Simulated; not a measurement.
# O2Er2SeP, a composed functional: a self-consistent calculation at fixed positions

Program: an electronic-structure code (development build), plane waves with its own PAW datasets. The cell is a crystal's, with a point defect. It was generated, and needn't be a real material.

## Input

Lengths are in Å, energies in eV and positions fractional. Keys for the starting density, mixing and convergence are left out.

```yaml
crystal:
  lattice:
    - [4.008323, 0.126335, -0.048936]
    - [-1.894752, 3.35681, 0.013238]
    - [-0.087018, -0.023059, 7.0515]
  atoms:
    - { symbol: O, position: [0.323338, 0.62571, 0.618736] }
    - { symbol: O, position: [0.639389, 0.346797, 0.379488] }
    - { symbol: Er, position: [0.345778, 0.69319, 0.296129] }
    - { symbol: Er, position: [0.654168, 0.329318, 0.723116] }
    - { symbol: Se, position: [0.995937, 0.985972, 0.991926] }
    - { symbol: P, position: [0.491522, 0.24123, 0.062795] }
kpoints:
  mp_grid: { grid: [5, 5, 3], shift: [0.5, 0.0, 0.5] }
magnetization:
  spin_polarized: false
scf:
  occupations: { method: fermi_dirac }
  lower_state_search: "off"
hamiltonian:
  pseudopotentials: { kind: paw }
  xc: { exchange: { b88: 0.12, slater: 0.88 }, correlation: pbe }
total_charge: 2
basis:
  ecutwfc: 420
```

## Result

- Free energy: -30851.9564 eV per cell, -5141.9927 eV per atom (its zero depends on the PAW datasets)
- Energy extrapolated to zero smearing: -30851.4107 eV per cell
- Valence electrons: 75
- k-points at the start of the run: 38
- Spin: not polarised

Electrons near each atom are the smooth valence density's integral over a sphere (radii in Å: O 0.95, Er 1.40, Se 1.40, P 1.39). The spheres may overlap, only waves up to 11 Å⁻¹ are summed, and the values aren't ionic charges.

| Atom | Electrons |
|---|---|
| O 1 | 5.44 |
| O 2 | 5.44 |
| Er 3 | 19.98 |
| Er 4 | 19.84 |
| Se 5 | 15.45 |
| P 6 | 5.55 |

Long-wave Fourier components of the smooth valence density, as its integral over the cell times exp(-iG·r), in electrons:

| h k l | d, Å | Re | Im |
|---|---|---|---|
| 0 0 1 | 7.050 | 0.95 | -0.29 |
| 1 0 0 | 3.552 | -13.9 | -0.62 |
| 0 0 2 | 3.525 | -14.1 | 3.00 |
| 0 1 0 | 3.415 | -7.26 | -0.76 |
| 1 -1 0 | 3.361 | -7.15 | -4.04 |
| 1 0 -1 | 3.204 | 35.8 | 0.36 |
| 1 0 1 | 3.142 | -2.03 | 3.72 |
| 0 1 -1 | 3.080 | -2.63 | -0.26 |
| 0 1 1 | 3.067 | 38.3 | -4.11 |
| 1 -1 -1 | 3.055 | -1.51 | -5.53 |
| 1 -1 1 | 3.013 | 33.8 | -1.68 |
| 1 0 -2 | 2.533 | 18.8 | -0.46 |
| 1 0 2 | 2.472 | 23.6 | -1.71 |
| 0 1 -2 | 2.459 | 23.3 | -0.28 |

This state isn't known to be the ground state.
